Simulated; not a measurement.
# Co2P4, a composed functional: a self-consistent calculation at fixed positions

Program: an electronic-structure code (development build), plane waves with its own PAW datasets. The cell is a known structure type with other elements put in, at an estimated volume. It was generated, and needn't be a real material.

## Input

Lengths are in Å, energies in eV and positions fractional. Keys for the starting density, mixing and convergence are left out.

```yaml
crystal:
  lattice:
    - [5.080475, 0.0, 0.0]
    - [0.0, 5.811353, 0.0]
    - [0.0, 0.0, 2.828411]
  atoms:
    - { symbol: Co, position: [0.0, 0.0, 0.0] }
    - { symbol: Co, position: [0.5, 0.5, 0.5] }
    - { symbol: P, position: [0.1701, 0.3671, 0.0] }
    - { symbol: P, position: [0.8299, 0.6329, 0.0] }
    - { symbol: P, position: [0.6701, 0.1329, 0.5] }
    - { symbol: P, position: [0.3299, 0.8671, 0.5] }
kpoints:
  mp_grid: { grid: [2, 2, 4], shift: [0, 0, 0] }
magnetization:
  spin_polarized: false
scf:
  occupations: { method: fermi_dirac }
hamiltonian:
  pseudopotentials: { kind: paw }
  xc: { preset: r2scan0, exx: 0.222 }
basis:
  ecutwfc: 500
```

## Result

The hybrid ran on the mesh above. Its free energy and density were then corrected to a 4×3×6 mesh, by adding the change that an r2SCAN run showed between the two meshes.

- Free energy: -13295.4529 eV per cell, -2215.9088 eV per atom (its zero depends on the PAW datasets)
- Valence electrons: 54
- k-points at the start of the run: 12
- Spin: not polarised

Electrons near each atom are the smooth valence density's integral over a sphere (radii in Å: Co 1.39, P 1.39). The spheres may overlap, only waves up to 11 Å⁻¹ are summed, and the values aren't ionic charges.

| Atom | Electrons |
|---|---|
| Co 1 | 17.25 |
| Co 2 | 17.25 |
| P 3 | 4.66 |
| P 4 | 4.66 |
| P 5 | 4.66 |
| P 6 | 4.66 |

Long-wave Fourier components of the smooth valence density, as the integral over the cell of the density times exp(-iG·r), in electrons:

| h k l | d, Å | Re | Im |
|---|---|---|---|
| 1 1 0 | 3.825 | 24.7 | 0.00 |
| 1 -1 0 | 3.825 | 24.7 | 0.00 |
| 0 2 0 | 2.906 | 24.3 | 0.00 |
| 0 1 1 | 2.543 | 20.0 | 0.00 |
| 0 1 -1 | 2.543 | 20.0 | 0.00 |
| 2 0 0 | 2.540 | 20.6 | 0.00 |
| 1 2 0 | 2.522 | 3.64 | 0.00 |
| 1 -2 0 | 2.522 | -3.64 | 0.00 |
| 1 0 1 | 2.471 | 24.5 | 0.00 |
| 1 0 -1 | 2.471 | 24.5 | 0.00 |
| 2 1 0 | 2.328 | -1.99 | 0.00 |
| 2 -1 0 | 2.328 | 1.99 | 0.00 |
| 1 1 1 | 2.274 | -1.81 | 0.00 |
| 1 1 -1 | 2.274 | -1.81 | 0.00 |

This state isn't known to be the ground state. Spin polarisation was switched off, and a magnetic state may lie much lower.
